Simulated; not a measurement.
# Os2LuSi2, PBE: a self-consistent calculation at fixed positions

Program: an electronic-structure code (development build), plane waves with its own PAW datasets. The cell matches entry 1538244 of the Crystallography Open Database, at 1.011 times its volume per atom.

## Input

Lengths are in Å, energies in eV and positions fractional. Keys for the starting density, mixing and convergence are left out.

```yaml
crystal:
  lattice:
    - [0.0, 4.134445, 0.0]
    - [4.134445, 0.0, 0.0]
    - [2.067223, 2.067223, -4.803832]
  atoms:
    - { symbol: Os, position: [0.75, 0.25, 0.5] }
    - { symbol: Os, position: [0.25, 0.75, 0.5] }
    - { symbol: Lu, position: [0.0, 0.0, 0.0] }
    - { symbol: Si, position: [0.375, 0.375, 0.25] }
    - { symbol: Si, position: [0.625, 0.625, 0.75] }
kpoints:
  mp_grid: { grid: [5, 5, 4], shift: [0.0, 0.0, 0.5] }
magnetization:
  spin_polarized: false
scf:
  occupations: { method: fermi_dirac }
  lower_state_search: "off"
hamiltonian:
  pseudopotentials: { kind: paw }
  xc: pbe
basis:
  ecutwfc: 420
```

## Result

- Free energy: -38776.4736 eV per cell, -7755.2947 eV per atom (its zero depends on the PAW datasets)
- Energy extrapolated to zero smearing: -38776.4277 eV per cell
- Valence electrons: 65
- k-points at the start of the run: 30
- Spin: not polarised

Electrons near each atom are the smooth valence density's integral over a sphere (radii in Å: Os 1.40, Lu 1.40, Si 1.40). The spheres may overlap, only waves up to 11 Å⁻¹ are summed, and the values aren't ionic charges.

| Atom | Electrons |
|---|---|
| Os 1 | 15.18 |
| Os 2 | 15.18 |
| Lu 3 | 22.83 |
| Si 4 | 4.19 |
| Si 5 | 4.19 |

Long-wave Fourier components of the smooth valence density, as its integral over the cell times exp(-iG·r), in electrons:

| h k l | d, Å | Re | Im |
|---|---|---|---|
| 0 0 1 | 4.804 | -4.42 | 0.00 |
| 0 1 0 | 3.798 | 16.7 | 0.00 |
| 0 1 1 | 3.798 | 16.7 | 0.00 |
| 1 0 0 | 3.798 | 16.7 | 0.00 |
| 1 0 1 | 3.798 | 16.7 | 0.00 |
| 1 1 1 | 2.924 | 1.19 | 0.00 |
| 1 -1 0 | 2.924 | 1.19 | 0.00 |
| 0 1 -1 | 2.532 | 16.2 | 0.00 |
| 1 0 -1 | 2.532 | 16.2 | 0.00 |
| 0 1 2 | 2.532 | 16.2 | 0.00 |
| 1 0 2 | 2.532 | 16.2 | 0.00 |
| 1 1 0 | 2.497 | 29.7 | 0.00 |
| 1 1 2 | 2.497 | 29.7 | 0.00 |
| 1 -1 1 | 2.497 | 29.7 | 0.00 |

This state isn't known to be the ground state.
